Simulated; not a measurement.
# Ga4Ni4Gd4, r2SCAN: a self-consistent calculation at fixed positions

Program: an electronic-structure code (development build), plane waves with its own PAW datasets. The cell is a known structure type with other elements put in, at an estimated volume. It was generated, and needn't be a real material.

## Input

Lengths are in Å, energies in eV and positions fractional. Keys for the starting density, mixing and convergence are left out.

```yaml
crystal:
  lattice:
    - [6.863845, 0.0, 0.0]
    - [0.0, 4.278961, 0.0]
    - [0.0, 0.0, 7.383324]
  atoms:
    - { symbol: Ga, position: [0.301, 0.25, 0.41] }
    - { symbol: Ga, position: [0.199, 0.75, 0.91] }
    - { symbol: Ga, position: [0.801, 0.25, 0.09] }
    - { symbol: Ga, position: [0.699, 0.75, 0.59] }
    - { symbol: Ni, position: [0.199, 0.25, 0.09] }
    - { symbol: Ni, position: [0.301, 0.75, 0.59] }
    - { symbol: Ni, position: [0.699, 0.25, 0.41] }
    - { symbol: Ni, position: [0.801, 0.75, 0.91] }
    - { symbol: Gd, position: [0.0, 0.25, 0.7] }
    - { symbol: Gd, position: [0.5, 0.75, 0.2] }
    - { symbol: Gd, position: [0.5, 0.25, 0.8] }
    - { symbol: Gd, position: [0.0, 0.75, 0.3] }
kpoints:
  mp_grid: { grid: [3, 4, 3], shift: [0.0, 0.0, 0.0] }
magnetization:
  spin_polarized: false
scf:
  occupations: { method: fermi_dirac }
  lower_state_search: standard
hamiltonian:
  pseudopotentials: { kind: paw }
  xc: r2scan
basis:
  ecutwfc: 500
```

## Result

- Free energy: -75901.9016 eV per cell, -6325.1585 eV per atom (its zero depends on the PAW datasets)
- Energy extrapolated to zero smearing: -75901.6030 eV per cell
- Valence electrons: 196
- k-points at the start of the run: 19 (the crystal's symmetry wasn't imposed)
- Spin: not polarised

Electrons near each atom are the smooth valence density's integral over a sphere (radii in Å: Ga 1.40, Ni 1.38, Gd 1.40). The spheres may overlap, only waves up to 11 Å⁻¹ are summed, and the values aren't ionic charges.

| Atom | Electrons |
|---|---|
| Ga 1 | 12.31 |
| Ga 2 | 12.31 |
| Ga 3 | 12.31 |
| Ga 4 | 12.31 |
| Ni 5 | 17.73 |
| Ni 6 | 17.73 |
| Ni 7 | 17.73 |
| Ni 8 | 17.73 |
| Gd 9 | 15.91 |
| Gd 10 | 15.91 |
| Gd 11 | 15.91 |
| Gd 12 | 15.91 |

Long-wave Fourier components of the smooth valence density, as the integral over the cell of the density times exp(-iG·r), in electrons:

| h k l | d, Å | Re | Im |
|---|---|---|---|
| 1 0 1 | 5.027 | 11.4 | 0.00 |
| 1 0 -1 | 5.027 | 11.4 | 0.00 |
| 0 1 1 | 3.702 | -6.86 | 0.00 |
| 0 1 -1 | 3.702 | 6.86 | 0.00 |
| 0 0 2 | 3.692 | 2.73 | 0.00 |
| 2 0 0 | 3.432 | -31.3 | 0.00 |
| 1 1 1 | 3.258 | -15.0 | 0.00 |
| 1 1 -1 | 3.258 | -15.0 | 0.00 |
| 1 -1 1 | 3.258 | 15.0 | 0.00 |
| 1 -1 -1 | 3.258 | 15.0 | 0.00 |
| 1 0 2 | 3.251 | -16.1 | 0.00 |
| 1 0 -2 | 3.251 | 16.1 | 0.00 |
| 2 0 1 | 3.112 | -5.86 | 0.00 |
| 2 0 -1 | 3.112 | 5.86 | 0.00 |

This state isn't known to be the ground state. Spin polarisation was switched off, and a magnetic state may lie much lower.
